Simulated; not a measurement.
# NiSnF6, r2SCAN +U: a self-consistent calculation at fixed positions

Program: an electronic-structure code (development build), plane waves with its own PAW datasets. The cell is strained, with displaced atoms. It was generated, and needn't be a real material.

## Input

Lengths are in Å, energies in eV and positions fractional. Keys for the starting density, mixing and convergence are left out.

```yaml
crystal:
  lattice:
    - [2.614782, 4.502018, -0.002231]
    - [-2.571698, 4.477143, -0.001058]
    - [-2.587103, 1.482395, 4.65091]
  atoms:
    - { symbol: Ni, position: [0.498192, 0.020708, 0.492354] }
    - { symbol: Sn, position: [0.964727, 0.026675, 0.986314] }
    - { symbol: F, position: [0.406005, 0.576439, 0.20209] }
    - { symbol: F, position: [0.012476, 0.173016, 0.261419] }
    - { symbol: F, position: [0.793341, 0.800343, 0.228344] }
    - { symbol: F, position: [0.587326, 0.424676, 0.781791] }
    - { symbol: F, position: [0.994452, 0.77898, 0.763844] }
    - { symbol: F, position: [0.178579, 0.23057, 0.72841] }
kpoints:
  mp_grid: { grid: [4, 5, 4], shift: [0.5, 0.0, 0.0] }
magnetization:
  spin_polarized: true
scf:
  occupations: { method: fermi_dirac, width: 0.0493 }
hamiltonian:
  pseudopotentials: { kind: paw }
  xc: r2scan
  hubbard:
    projectors: all-electron-ortho-atomic
    sites: [{ species: Ni, l: d, u_eff: 4.55 }]
basis:
  ecutwfc: 500
```

## Result

- Free energy: -16741.9268 eV per cell, -2092.7408 eV per atom (its zero depends on the PAW datasets)
- Energy extrapolated to zero smearing: -16741.9268 eV per cell
- Valence electrons: 74
- k-points at the start of the run: 40
- Spin: collinear
- Total spin moment of the cell: about 2.0 μB

Electrons near each atom are the smooth valence density's integral over a sphere (radii in Å: Ni 1.38, Sn 1.40, F 0.96). The spheres may overlap, only waves up to 11 Å⁻¹ are summed, and the values aren't ionic charges. The spin moments are the program's own, from other spheres that don't overlap.

| Atom | Electrons | Spin moment, μB |
|---|---|---|
| Ni 1 | 16.32 | 1.86 |
| Sn 2 | 13.09 | 0.00 |
| F 3 | 6.71 | 0.02 |
| F 4 | 6.71 | 0.01 |
| F 5 | 6.78 | 0.01 |
| F 6 | 6.84 | 0.01 |
| F 7 | 6.69 | 0.02 |
| F 8 | 6.72 | 0.01 |

Eigenvalues of the Hubbard occupation matrices (spin up; spin down):

- Ni 1 3d: 1.00 1.00 1.00 1.00 1.00; 0.04 0.05 1.00 1.00 1.00

Long-wave Fourier components of the smooth valence density, as the integral over the cell of the density times exp(-iG·r), in electrons:

| h k l | d, Å | Re | Im |
|---|---|---|---|
| 0 0 1 | 4.651 | -1.65 | 0.28 |
| 1 0 0 | 4.290 | 1.23 | 1.89 |
| 1 1 0 | 4.275 | 0.51 | 3.08 |
| 0 1 1 | 4.259 | -1.74 | 0.22 |
| 1 0 -1 | 3.789 | 16.9 | 1.20 |
| 1 1 1 | 3.774 | 22.6 | 0.79 |
| 0 1 0 | 3.765 | 19.2 | -3.04 |
| 1 0 1 | 2.758 | 21.3 | 4.72 |
| 1 1 -1 | 2.755 | 25.9 | 0.50 |
| 0 1 2 | 2.751 | 24.8 | 0.25 |
| 2 1 0 | 2.603 | 5.30 | -0.12 |
| 1 -1 -1 | 2.593 | 4.06 | 4.40 |
| 1 2 1 | 2.582 | 7.89 | -3.98 |
| 1 0 -2 | 2.374 | -8.49 | -0.08 |

This state isn't known to be the ground state.
